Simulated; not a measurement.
# SrSn2Ag2, a composed functional: a self-consistent calculation at fixed positions

Program: an electronic-structure code (development build), plane waves with its own PAW datasets. The cell is disordered. It was generated, and needn't be a real material.

## Input

Lengths are in Å, energies in eV and positions fractional. Keys for the starting density, mixing and convergence are left out.

```yaml
crystal:
  lattice:
    - [5.259571, -0.534226, 0.919273]
    - [0.451764, 4.835238, -0.36297]
    - [-0.078342, 0.172255, 5.279123]
  atoms:
    - { symbol: Sr, position: [0.969049, 0.108938, 0.754524] }
    - { symbol: Sn, position: [0.465611, 0.454744, 0.783886] }
    - { symbol: Sn, position: [0.507486, 0.921319, 0.492931] }
    - { symbol: Ag, position: [0.146867, 0.622481, 0.250897] }
    - { symbol: Ag, position: [0.650852, 0.406721, 0.248243] }
kpoints:
  mp_grid: { grid: [4, 4, 4], shift: [0.5, 0.0, 0.5] }
magnetization:
  spin_polarized: false
scf:
  occupations: { method: fermi_dirac, width: 0.0422 }
  lower_state_search: "off"
hamiltonian:
  pseudopotentials: { kind: paw }
  xc: { exchange: slater, correlation: pbe }
basis:
  ecutwfc: 420
```

## Result

- Free energy: -29856.5718 eV per cell, -5971.3144 eV per atom (its zero depends on the PAW datasets)
- Energy extrapolated to zero smearing: -29856.5670 eV per cell
- Valence electrons: 76
- k-points at the start of the run: 32
- Spin: not polarised

Electrons near each atom are the smooth valence density's integral over a sphere (radii in Å: Sr 1.40, Sn 1.40, Ag 1.40). The spheres may overlap, only waves up to 11 Å⁻¹ are summed, and the values aren't ionic charges.

| Atom | Electrons |
|---|---|
| Sr 1 | 8.06 |
| Sn 2 | 12.32 |
| Sn 3 | 12.35 |
| Ag 4 | 17.96 |
| Ag 5 | 18.09 |

Long-wave Fourier components of the smooth valence density, as its integral over the cell times exp(-iG·r), in electrons:

| h k l | d, Å | Re | Im |
|---|---|---|---|
| 1 0 0 | 5.302 | -15.1 | -0.25 |
| 0 0 1 | 5.216 | -8.64 | -14.9 |
| 0 1 0 | 4.865 | -20.3 | -0.01 |
| 1 0 1 | 4.039 | 9.12 | -4.17 |
| 0 1 -1 | 3.632 | -18.6 | -22.4 |
| 1 -1 0 | 3.610 | -8.68 | -3.51 |
| 1 1 0 | 3.559 | 19.4 | 6.80 |
| 0 1 1 | 3.487 | -1.81 | 11.6 |
| 1 0 -1 | 3.463 | 6.09 | 2.75 |
| 1 -1 1 | 3.175 | -4.86 | 19.6 |
| 1 1 1 | 3.045 | 15.4 | 2.22 |
| 1 1 -1 | 2.845 | 2.59 | 5.97 |
| 1 -1 -1 | 2.798 | 20.8 | -25.7 |
| 2 0 0 | 2.651 | 10.5 | -17.9 |

This state isn't known to be the ground state.
